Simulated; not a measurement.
# Pd3Tl3Nd3, a composed functional +U: a self-consistent calculation at fixed positions

Program: an electronic-structure code (development build), plane waves with its own PAW datasets. The cell matches entry 1523609 of the Crystallography Open Database, at 1.039 times its volume per atom.

## Input

Lengths are in Å, energies in eV and positions fractional. Keys for the starting density, mixing and convergence are left out.

```yaml
crystal:
  lattice:
    - [3.956241, 6.852411, 0.0]
    - [-3.956241, 6.852411, 0.0]
    - [0.0, 0.0, 3.953203]
  atoms:
    - { symbol: Pd, position: [0.0, 0.0, 0.5] }
    - { symbol: Tl, position: [0.245, 0.755, 0.0] }
    - { symbol: Tl, position: [0.755, 0.0, 0.0] }
    - { symbol: Tl, position: [0.0, 0.245, 0.0] }
    - { symbol: Nd, position: [0.585, 0.415, 0.5] }
    - { symbol: Nd, position: [0.415, 0.0, 0.5] }
    - { symbol: Nd, position: [0.0, 0.585, 0.5] }
    - { symbol: Pd, position: [0.3333, 0.3334, 0.0] }
    - { symbol: Pd, position: [0.6667, 0.6666, 0.0] }
kpoints:
  mp_grid: { grid: [3, 3, 5], shift: [0.0, 0.0, 0.0] }
magnetization:
  spin_polarized: false
scf:
  occupations: { method: fermi_dirac, width: 0.0172 }
hamiltonian:
  pseudopotentials: { kind: paw }
  xc: { exchange: rpw86, correlation: lda }
  hubbard:
    projectors: all-electron-ortho-atomic
    sites:
      - { species: Nd, l: f, u_eff: 6.36 }
      - { species: Pd, l: d, u_eff: 3.11 }
basis:
  ecutwfc: 420
```

## Result

- Free energy: -78446.0525 eV per cell, -8716.2281 eV per atom (its zero depends on the PAW datasets)
- Energy extrapolated to zero smearing: -78446.0480 eV per cell
- Valence electrons: 135
- k-points at the start of the run: 23 (the crystal's symmetry wasn't imposed)
- Spin: not polarised

Electrons near each atom are the smooth valence density's integral over a sphere (radii in Å: Pd 1.40, Tl 1.40, Nd 1.40). The spheres may overlap, only waves up to 11 Å⁻¹ are summed, and the values aren't ionic charges.

| Atom | Electrons |
|---|---|
| Pd 1 | 17.54 |
| Tl 2 | 11.47 |
| Tl 3 | 11.47 |
| Tl 4 | 11.47 |
| Nd 5 | 11.67 |
| Nd 6 | 11.68 |
| Nd 7 | 11.68 |
| Pd 8 | 17.45 |
| Pd 9 | 17.45 |

Eigenvalues of the Hubbard occupation matrices (for one spin):

- Pd 1 4d: 0.93 0.93 0.96 0.96 0.97
- Nd 5 4f: 0.00 0.00 0.00 0.00 0.00 0.88 0.98
- Nd 6 4f: 0.00 0.00 0.00 0.00 0.00 0.88 0.98
- Nd 7 4f: 0.00 0.00 0.00 0.00 0.00 0.88 0.98
- Pd 8 4d: 0.94 0.95 0.95 0.96 0.96
- Pd 9 4d: 0.94 0.95 0.95 0.96 0.96

Long-wave Fourier components of the smooth valence density, as its integral over the cell times exp(-iG·r), in electrons:

| h k l | d, Å | Re | Im |
|---|---|---|---|
| 1 1 0 | 6.852 | 3.53 | 0.00 |
| 0 1 0 | 6.852 | 3.52 | 0.00 |
| 1 0 0 | 6.852 | 3.53 | 0.00 |
| 1 2 0 | 3.956 | 22.8 | 0.52 |
| 2 1 0 | 3.956 | 22.8 | -0.50 |
| 1 -1 0 | 3.956 | 22.8 | 0.51 |
| 0 0 1 | 3.953 | 14.2 | 0.00 |
| 2 2 0 | 3.426 | 7.31 | -0.01 |
| 0 2 0 | 3.426 | 7.33 | 0.00 |
| 2 0 0 | 3.426 | 7.32 | 0.00 |
| 1 1 1 | 3.424 | -12.0 | 0.00 |
| 1 1 -1 | 3.424 | -12.0 | 0.00 |
| 0 1 1 | 3.424 | -12.0 | 0.00 |
| 0 1 -1 | 3.424 | -12.0 | 0.00 |

This state isn't known to be the ground state.
